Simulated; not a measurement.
# Ni2Cr4, PBE: a self-consistent calculation at fixed positions

Program: an electronic-structure code (development build), plane waves with its own PAW datasets. The cell is a known structure type with other elements put in, then strained and with its atoms displaced. It was generated, and needn't be a real material.

## Input

Lengths are in Å, energies in eV and positions fractional. Keys for the starting density, mixing and convergence are left out.

```yaml
crystal:
  lattice:
    - [0.00518, 4.155065, 4.133938]
    - [4.151887, -0.001917, 4.141035]
    - [4.132523, 4.142798, 0.017447]
  atoms:
    - { symbol: Ni, position: [0.003931, 0.99143, 0.015595] }
    - { symbol: Ni, position: [0.304702, 0.235422, 0.215292] }
    - { symbol: Cr, position: [0.653726, 0.615456, 0.633026] }
    - { symbol: Cr, position: [0.124284, 0.640933, 0.626419] }
    - { symbol: Cr, position: [0.599195, 0.621878, 0.145116] }
    - { symbol: Cr, position: [0.631876, 0.112054, 0.615154] }
kpoints:
  mp_grid: { grid: [4, 4, 4], shift: [0.0, 0.5, 0.0] }
magnetization:
  spin_polarized: false
scf:
  occupations: { method: fermi_dirac }
  lower_state_search: "off"
hamiltonian:
  pseudopotentials: { kind: paw }
  xc: pbe
basis:
  ecutwfc: 420
```

## Result

- Free energy: -25176.1155 eV per cell, -4196.0193 eV per atom (its zero depends on the PAW datasets)
- Energy extrapolated to zero smearing: -25175.8374 eV per cell
- Valence electrons: 92
- k-points at the start of the run: 32
- Spin: not polarised

Electrons near each atom are the smooth valence density's integral over a sphere (radii in Å: Ni 1.38, Cr 1.40). The spheres may overlap, only waves up to 11 Å⁻¹ are summed, and the values aren't ionic charges.

| Atom | Electrons |
|---|---|
| Ni 1 | 16.80 |
| Ni 2 | 16.81 |
| Cr 3 | 12.74 |
| Cr 4 | 12.74 |
| Cr 5 | 12.75 |
| Cr 6 | 12.75 |

Long-wave Fourier components of the smooth valence density, as its integral over the cell times exp(-iG·r), in electrons:

| h k l | d, Å | Re | Im |
|---|---|---|---|
| 0 1 0 | 4.791 | 1.73 | 2.35 |
| 1 1 1 | 4.788 | 1.75 | -3.59 |
| 1 0 0 | 4.780 | -5.18 | 1.42 |
| 0 0 1 | 4.761 | 1.67 | -1.64 |
| 1 0 1 | 4.150 | -2.71 | 0.34 |
| 0 1 1 | 4.139 | -0.80 | -5.48 |
| 1 1 0 | 4.129 | 1.79 | 4.49 |
| 1 -1 0 | 2.936 | 25.4 | -7.39 |
| 1 2 1 | 2.932 | 26.9 | -1.18 |
| 2 1 1 | 2.931 | 26.3 | 0.34 |
| 1 1 2 | 2.926 | 26.6 | 3.41 |
| 0 1 -1 | 2.923 | 26.6 | -1.06 |
| 1 0 -1 | 2.915 | 25.0 | -11.0 |
| 2 0 1 | 2.503 | 32.3 | 16.6 |

This state isn't known to be the ground state.
